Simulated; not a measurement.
# Sn8Au2, r2SCAN: a self-consistent calculation at fixed positions

Program: an electronic-structure code (development build), plane waves with its own PAW datasets. The cell is strained, with displaced atoms. It was generated, and needn't be a real material.

## Input

Lengths are in Å, energies in eV and positions fractional. Keys for the starting density, mixing and convergence are left out.

```yaml
crystal:
  lattice:
    - [-6.445666, -0.020952, -0.009251]
    - [-0.020965, -6.307494, -0.005096]
    - [0.018797, 3.158324, 5.792266]
  atoms:
    - { symbol: Sn, position: [0.806131, 0.765622, 0.198736] }
    - { symbol: Sn, position: [0.190918, 0.419166, 0.213592] }
    - { symbol: Sn, position: [0.640372, 0.290805, 0.227764] }
    - { symbol: Sn, position: [0.322458, 0.926834, 0.286123] }
    - { symbol: Au, position: [0.009459, 0.96141, 0.941878] }
    - { symbol: Au, position: [0.518234, 0.58309, 0.069947] }
    - { symbol: Sn, position: [0.683211, 0.704239, 0.732787] }
    - { symbol: Sn, position: [0.334224, 0.019242, 0.728479] }
    - { symbol: Sn, position: [0.86378, 0.186654, 0.704224] }
    - { symbol: Sn, position: [0.172636, 0.511195, 0.728039] }
kpoints:
  mp_grid: { grid: [3, 3, 3], shift: [0.0, 0.0, 0.5] }
magnetization:
  spin_polarized: false
scf:
  occupations: { method: fermi_dirac }
  lower_state_search: "off"
hamiltonian:
  pseudopotentials: { kind: paw }
  xc: r2scan
basis:
  ecutwfc: 500
```

## Result

- Free energy: -74630.6111 eV per cell, -7463.0611 eV per atom (its zero depends on the PAW datasets)
- Energy extrapolated to zero smearing: -74630.5319 eV per cell
- Valence electrons: 150
- k-points at the start of the run: 14
- Spin: not polarised

Electrons near each atom are the smooth valence density's integral over a sphere (radii in Å: Sn 1.40, Au 1.40). The spheres may overlap, only waves up to 11 Å⁻¹ are summed, and the values aren't ionic charges.

| Atom | Electrons |
|---|---|
| Sn 1 | 12.76 |
| Sn 2 | 12.26 |
| Sn 3 | 12.25 |
| Sn 4 | 12.52 |
| Au 5 | 18.12 |
| Au 6 | 18.64 |
| Sn 7 | 12.29 |
| Sn 8 | 12.34 |
| Sn 9 | 12.24 |
| Sn 10 | 12.26 |

Long-wave Fourier components of the smooth valence density, as the integral over the cell of the density times exp(-iG·r), in electrons:

| h k l | d, Å | Re | Im |
|---|---|---|---|
| 1 0 0 | 6.446 | -1.79 | -1.48 |
| 0 0 1 | 5.790 | 27.8 | -0.57 |
| 0 1 -1 | 5.543 | -4.72 | -1.64 |
| 0 1 0 | 5.535 | 1.33 | 11.7 |
| 1 0 -1 | 4.313 | 0.44 | -13.4 |
| 1 0 1 | 4.301 | 1.91 | 21.4 |
| 1 1 -1 | 4.217 | 11.5 | 3.18 |
| 1 1 0 | 4.208 | 9.99 | -9.65 |
| 1 -1 0 | 4.190 | 20.7 | 4.29 |
| 1 -1 1 | 4.188 | 18.8 | -1.06 |
| 0 1 -2 | 3.295 | 3.57 | -15.5 |
| 0 1 1 | 3.290 | -1.67 | 20.7 |
| 2 0 0 | 3.223 | -11.5 | -3.69 |
| 0 2 -1 | 3.154 | -14.3 | -11.2 |

This state isn't known to be the ground state.
